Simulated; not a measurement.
# O4K2Ni2, PBE +U with spin-orbit coupling: a self-consistent calculation at fixed positions

Program: an electronic-structure code (development build), plane waves with its own PAW datasets. The cell is a known structure type with other elements put in, then strained and with its atoms displaced. It was generated, and needn't be a real material.

## Input

Lengths are in Å, energies in eV and positions fractional. Keys for the starting density, mixing and convergence are left out.

```yaml
crystal:
  lattice:
    - [3.861642, 0.050273, -0.038875]
    - [0.050273, 3.620282, 0.060021]
    - [-0.080667, 0.124546, 7.894886]
  atoms:
    - { symbol: O, position: [0.752855, 0.261151, 0.002633] }
    - { symbol: O, position: [0.263695, 0.728433, 0.984786] }
    - { symbol: K, position: [0.25685, 0.248128, 0.66465] }
    - { symbol: K, position: [0.755954, 0.74698, 0.341503] }
    - { symbol: Ni, position: [0.272725, 0.268872, 0.09311], spin: 2, spin_axis: [-0.01022, 0.01577, 0.99982] }
    - { symbol: Ni, position: [0.753631, 0.746221, 0.91837], spin: -2, spin_axis: [-0.01022, 0.01577, 0.99982] }
    - { symbol: O, position: [0.247163, 0.263215, 0.331134] }
    - { symbol: O, position: [0.750261, 0.744849, 0.692117] }
kpoints:
  mp_grid: { grid: [5, 5, 3], shift: [0.5, 0.0, 0.5] }
magnetization:
  noncollinear: true
  spin_orbit: true
scf:
  occupations: { method: fermi_dirac }
hamiltonian:
  pseudopotentials: { kind: paw_fr }
  xc: pbe
  hubbard:
    projectors: all-electron-ortho-atomic
    sites: [{ species: Ni, l: d, u_eff: 2.88 }]
basis:
  ecutwfc: 420
```

## Result

- Free energy: -17020.0744 eV per cell, -2127.5093 eV per atom (its zero depends on the PAW datasets)
- Energy extrapolated to zero smearing: -17019.9956 eV per cell
- Valence electrons: 78
- k-points at the start of the run: 75
- Spin: spinor wavefunctions
- Total spin moment of the cell: about (-0.1, -0.2, 0.1) μB

Electrons near each atom are the smooth valence density's integral over a sphere (radii in Å: O 0.95, K 1.40, Ni 1.38). The spheres may overlap, only waves up to 11 Å⁻¹ are summed, and the values aren't ionic charges. The spin moments are the program's own, under a smooth weight round each atom that overlaps its neighbours', so an atom can show some of a neighbour's spin and they needn't add up to the total.

| Atom | Electrons | Spin moment (x, y, z), μB |
|---|---|---|
| O 1 | 5.68 | 0.01, 0.00, -0.06 |
| O 2 | 5.67 | -0.05, -0.04, 0.15 |
| K 3 | 7.90 | 0.00, 0.00, 0.00 |
| K 4 | 7.91 | 0.00, 0.00, 0.00 |
| Ni 5 | 18.02 | -0.49, -0.31, 1.54 |
| Ni 6 | 18.40 | 0.43, 0.22, -1.45 |
| O 7 | 5.54 | -0.17, -0.10, 0.54 |
| O 8 | 5.57 | 0.18, 0.08, -0.62 |

Eigenvalues of the Hubbard occupation matrices (spin and orbital together):

- Ni 5 3d: 0.27 0.32 0.80 0.93 0.97 0.99 0.99 0.99 0.99 0.99
- Ni 6 3d: 0.29 0.37 0.78 0.91 0.94 0.98 0.99 0.99 0.99 1.00

Long-wave Fourier components of the smooth valence density, as its integral over the cell times exp(-iG·r), in electrons:

| h k l | d, Å | Re | Im |
|---|---|---|---|
| 0 0 1 | 7.891 | 27.2 | -0.07 |
| 0 0 2 | 3.945 | 11.5 | 1.03 |
| 1 0 0 | 3.860 | -2.06 | 0.12 |
| 0 1 0 | 3.618 | -3.70 | 0.04 |
| 1 0 -1 | 3.496 | 11.7 | 0.37 |
| 1 0 1 | 3.439 | -15.2 | 1.93 |
| 0 1 1 | 3.330 | -16.8 | 2.04 |
| 0 1 -1 | 3.249 | 12.0 | -0.07 |
| 1 0 -2 | 2.788 | 23.1 | -1.11 |
| 1 0 2 | 2.731 | -24.5 | 3.42 |
| 0 1 2 | 2.711 | -26.7 | 1.65 |
| 1 1 0 | 2.676 | -34.0 | 3.49 |
| 0 0 3 | 2.630 | 22.6 | -1.10 |
| 0 1 -2 | 2.624 | 23.6 | 0.21 |

This state isn't known to be the ground state.
